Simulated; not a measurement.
# ZrK2B2O6, r2SCAN: a self-consistent calculation at fixed positions

Program: an electronic-structure code (development build), plane waves with its own PAW datasets. The cell is strained, with displaced atoms. It was generated, and needn't be a real material.

## Input

Lengths are in Å, energies in eV and positions fractional. Keys for the starting density, mixing and convergence are left out.

```yaml
crystal:
  lattice:
    - [2.606437, 4.55209, -0.026095]
    - [-2.66966, 4.588592, -0.009745]
    - [0.003003, -3.069765, 5.835437]
  atoms:
    - { symbol: Zr, position: [0.033636, 0.98735, 0.00598] }
    - { symbol: K, position: [0.195952, 0.222063, 0.658417] }
    - { symbol: K, position: [0.807006, 0.79076, 0.368264] }
    - { symbol: B, position: [0.412444, 0.432569, 0.230237] }
    - { symbol: B, position: [0.623334, 0.614277, 0.809479] }
    - { symbol: O, position: [0.268005, 0.222855, 0.185156] }
    - { symbol: O, position: [0.670193, 0.276803, 0.227864] }
    - { symbol: O, position: [0.240752, 0.695076, 0.198769] }
    - { symbol: O, position: [0.290305, 0.735131, 0.797309] }
    - { symbol: O, position: [0.761561, 0.760492, 0.811367] }
    - { symbol: O, position: [0.732133, 0.270618, 0.762568] }
kpoints:
  mp_grid: { grid: [4, 4, 3], shift: [0.5, 0.0, 0.0] }
magnetization:
  spin_polarized: false
scf:
  occupations: { method: gaussian, width: 0.0104 }
  lower_state_search: "off"
hamiltonian:
  pseudopotentials: { kind: paw }
  xc: r2scan
basis:
  ecutwfc: 500
```

## Result

- Free energy: -11017.1312 eV per cell, -1001.5574 eV per atom (its zero depends on the PAW datasets)
- Energy extrapolated to zero smearing: -11017.1312 eV per cell
- Valence electrons: 72
- k-points at the start of the run: 24
- Spin: not polarised

Electrons near each atom are the smooth valence density's integral over a sphere (radii in Å: Zr 1.40, K 1.40, B 1.15, O 0.95). The spheres may overlap, only waves up to 11 Å⁻¹ are summed, and the values aren't ionic charges.

| Atom | Electrons |
|---|---|
| Zr 1 | 10.72 |
| K 2 | 7.89 |
| K 3 | 7.88 |
| B 4 | 6.35 |
| B 5 | 4.64 |
| O 6 | 5.90 |
| O 7 | 6.09 |
| O 8 | 6.07 |
| O 9 | 5.89 |
| O 10 | 6.02 |
| O 11 | 5.78 |

Long-wave Fourier components of the smooth valence density, as the integral over the cell of the density times exp(-iG·r), in electrons:

| h k l | d, Å | Re | Im |
|---|---|---|---|
| 0 0 1 | 5.823 | 10.6 | 0.38 |
| 0 1 0 | 4.447 | 5.29 | 0.63 |
| 1 1 -1 | 4.430 | 2.80 | -0.25 |
| 1 0 0 | 4.386 | 5.14 | -1.90 |
| 0 1 -1 | 4.065 | 6.74 | 1.33 |
| 1 0 -1 | 4.045 | 6.52 | -5.77 |
| 1 1 0 | 4.036 | 7.87 | 2.53 |
| 1 1 -2 | 3.170 | 0.93 | -1.63 |
| 0 1 1 | 3.169 | 1.97 | 2.50 |
| 1 0 1 | 3.134 | -0.31 | -2.44 |
| 0 0 2 | 2.912 | -21.1 | -0.42 |
| 1 0 -2 | 2.782 | 24.4 | -0.72 |
| 0 1 -2 | 2.780 | 24.3 | 2.99 |
| 1 1 1 | 2.765 | 18.8 | -1.69 |

This state isn't known to be the ground state.
